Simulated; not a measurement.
# GaV4Se8, PBE: a self-consistent calculation at fixed positions

Program: an electronic-structure code (development build), plane waves with its own PAW datasets. The cell is disordered. It was generated, and needn't be a real material.

## Input

Lengths are in Å, energies in eV and positions fractional. Keys for the starting density, mixing and convergence are left out.

```yaml
crystal:
  lattice:
    - [5.859258, -0.267857, 1.171878]
    - [-0.82312, 7.462551, -0.02555]
    - [-0.305516, 0.220113, 6.658524]
  atoms:
    - { symbol: Ga, position: [0.405679, 0.631784, 0.656724] }
    - { symbol: V, position: [0.112537, 0.763558, 0.987451] }
    - { symbol: V, position: [0.750357, 0.007119, 0.206862] }
    - { symbol: V, position: [0.771357, 0.916833, 0.738496] }
    - { symbol: V, position: [0.799369, 0.5024, 0.764373] }
    - { symbol: Se, position: [0.170772, 0.347349, 0.897577] }
    - { symbol: Se, position: [0.802013, 0.390216, 0.169106] }
    - { symbol: Se, position: [0.424396, 0.096016, 0.956929] }
    - { symbol: Se, position: [0.343676, 0.318912, 0.251575] }
    - { symbol: Se, position: [0.422833, 0.677809, 0.255543] }
    - { symbol: Se, position: [0.232564, 0.916202, 0.52137] }
    - { symbol: Se, position: [0.835545, 0.680056, 0.380447] }
    - { symbol: Se, position: [0.942826, 0.246407, 0.490243] }
kpoints:
  mp_grid: { grid: [3, 3, 3], shift: [0.0, 0.0, 0.0] }
magnetization:
  spin_polarized: false
scf:
  occupations: { method: fermi_dirac }
  lower_state_search: "off"
hamiltonian:
  pseudopotentials: { kind: paw }
  xc: pbe
basis:
  ecutwfc: 420
```

## Result

- Free energy: -59177.5874 eV per cell, -4552.1221 eV per atom (its zero depends on the PAW datasets)
- Energy extrapolated to zero smearing: -59177.2561 eV per cell
- Valence electrons: 193
- k-points at the start of the run: 14
- Spin: not polarised

Electrons near each atom are the smooth valence density's integral over a sphere (radii in Å: Ga 1.40, V 1.40, Se 1.40). The spheres may overlap, only waves up to 11 Å⁻¹ are summed, and the values aren't ionic charges.

| Atom | Electrons |
|---|---|
| Ga 1 | 11.88 |
| V 2 | 11.60 |
| V 3 | 11.59 |
| V 4 | 11.58 |
| V 5 | 11.64 |
| Se 6 | 14.89 |
| Se 7 | 14.99 |
| Se 8 | 14.89 |
| Se 9 | 14.89 |
| Se 10 | 14.92 |
| Se 11 | 14.78 |
| Se 12 | 14.94 |
| Se 13 | 14.90 |

Long-wave Fourier components of the smooth valence density, as its integral over the cell times exp(-iG·r), in electrons:

| h k l | d, Å | Re | Im |
|---|---|---|---|
| 0 1 0 | 7.407 | -10.4 | 2.24 |
| 0 0 1 | 6.583 | 0.87 | -15.3 |
| 1 0 0 | 5.838 | 4.38 | -1.51 |
| 0 1 1 | 5.070 | -7.65 | -10.7 |
| 1 -1 0 | 4.989 | -2.92 | 4.75 |
| 0 1 -1 | 4.784 | 4.11 | -23.9 |
| 1 0 1 | 4.753 | -1.88 | -0.47 |
| 1 1 0 | 4.266 | -6.99 | -12.2 |
| 1 -1 1 | 4.170 | -10.6 | -12.4 |
| 1 0 -1 | 4.064 | -16.5 | -16.7 |
| 1 1 1 | 3.850 | -17.1 | 19.5 |
| 1 -1 -1 | 3.807 | -8.94 | -8.50 |
| 0 2 0 | 3.704 | -13.5 | 10.9 |
| 1 -2 0 | 3.381 | -15.0 | -2.96 |

This state isn't known to be the ground state.
